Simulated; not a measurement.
# Pb3Sr9O3, r2SCAN: a self-consistent calculation at fixed positions

Program: an electronic-structure code (development build), plane waves with its own PAW datasets. The cell is a slab in vacuum. It was generated, and needn't be a real material.

## Input

Lengths are in Å, energies in eV and positions fractional. Keys for the starting density, mixing and convergence are left out.

```yaml
crystal:
  lattice:
    - [5.229373, 0.0, 0.0]
    - [0.064226, 5.279973, 0.0]
    - [0.0, 0.0, 26.935918]
  atoms:
    - { symbol: Pb, position: [0.492182, 0.518439, 0.143569] }
    - { symbol: Pb, position: [0.496958, 0.509111, 0.332469] }
    - { symbol: Pb, position: [0.42866, 0.473695, 0.527929] }
    - { symbol: Sr, position: [0.503468, 0.009246, 0.053315] }
    - { symbol: Sr, position: [0.469737, 0.016695, 0.240467] }
    - { symbol: Sr, position: [0.451155, 0.014869, 0.436034] }
    - { symbol: Sr, position: [0.994168, 0.509685, 0.042782] }
    - { symbol: Sr, position: [0.965892, 0.483871, 0.245458] }
    - { symbol: Sr, position: [0.946567, 0.539836, 0.430917] }
    - { symbol: Sr, position: [0.963438, 0.983543, 0.137001] }
    - { symbol: Sr, position: [0.942047, 0.989597, 0.3185] }
    - { symbol: Sr, position: [0.91473, 0.086656, 0.516811] }
    - { symbol: O, position: [0.970425, 0.02418, 0.042262] }
    - { symbol: O, position: [0.891329, 0.036233, 0.245616] }
    - { symbol: O, position: [0.942653, 0.033162, 0.43732] }
kpoints:
  mp_grid: { grid: [4, 4, 1], shift: [0.0, 0.5, 0.0] }
magnetization:
  spin_polarized: false
scf:
  occupations: { method: fermi_dirac }
  lower_state_search: "off"
hamiltonian:
  pseudopotentials: { kind: paw }
  xc: r2scan
basis:
  ecutwfc: 500
```

## Result

- Free energy: -69475.5617 eV per cell, -4631.7041 eV per atom (its zero depends on the PAW datasets)
- Energy extrapolated to zero smearing: -69475.4407 eV per cell
- Valence electrons: 150
- k-points at the start of the run: 8
- Spin: not polarised

Electrons near each atom are the smooth valence density's integral over a sphere (radii in Å: Pb 1.40, Sr 1.40, O 0.95). The spheres may overlap, only waves up to 11 Å⁻¹ are summed, and the values aren't ionic charges.

| Atom | Electrons |
|---|---|
| Pb 1 | 12.12 |
| Pb 2 | 12.15 |
| Pb 3 | 12.08 |
| Sr 4 | 8.05 |
| Sr 5 | 8.16 |
| Sr 6 | 8.05 |
| Sr 7 | 8.00 |
| Sr 8 | 8.09 |
| Sr 9 | 8.04 |
| Sr 10 | 8.04 |
| Sr 11 | 8.38 |
| Sr 12 | 8.19 |
| O 13 | 5.60 |
| O 14 | 5.79 |
| O 15 | 5.68 |

Long-wave Fourier components of the smooth valence density, as the integral over the cell of the density times exp(-iG·r), in electrons:

| h k l | d, Å | Re | Im |
|---|---|---|---|
| 0 0 1 | 26.936 | -17.4 | -79.4 |
| 0 0 2 | 13.468 | 17.1 | -7.87 |
| 0 0 3 | 8.979 | -13.1 | -15.3 |
| 0 0 4 | 6.734 | 19.6 | -17.0 |
| 0 0 5 | 5.387 | -15.7 | -13.9 |
| 0 1 0 | 5.280 | 3.57 | -6.10 |
| 1 0 0 | 5.229 | 2.07 | 9.68 |
| 0 1 1 | 5.181 | 5.70 | 1.45 |
| 0 1 -1 | 5.181 | 5.07 | 9.52 |
| 1 0 1 | 5.133 | 13.3 | -0.97 |
| 1 0 -1 | 5.133 | -3.68 | 1.79 |
| 0 1 2 | 4.916 | 0.40 | -2.84 |
| 0 1 -2 | 4.916 | 2.36 | -5.97 |
| 1 0 2 | 4.875 | 1.39 | 0.13 |

This state isn't known to be the ground state.
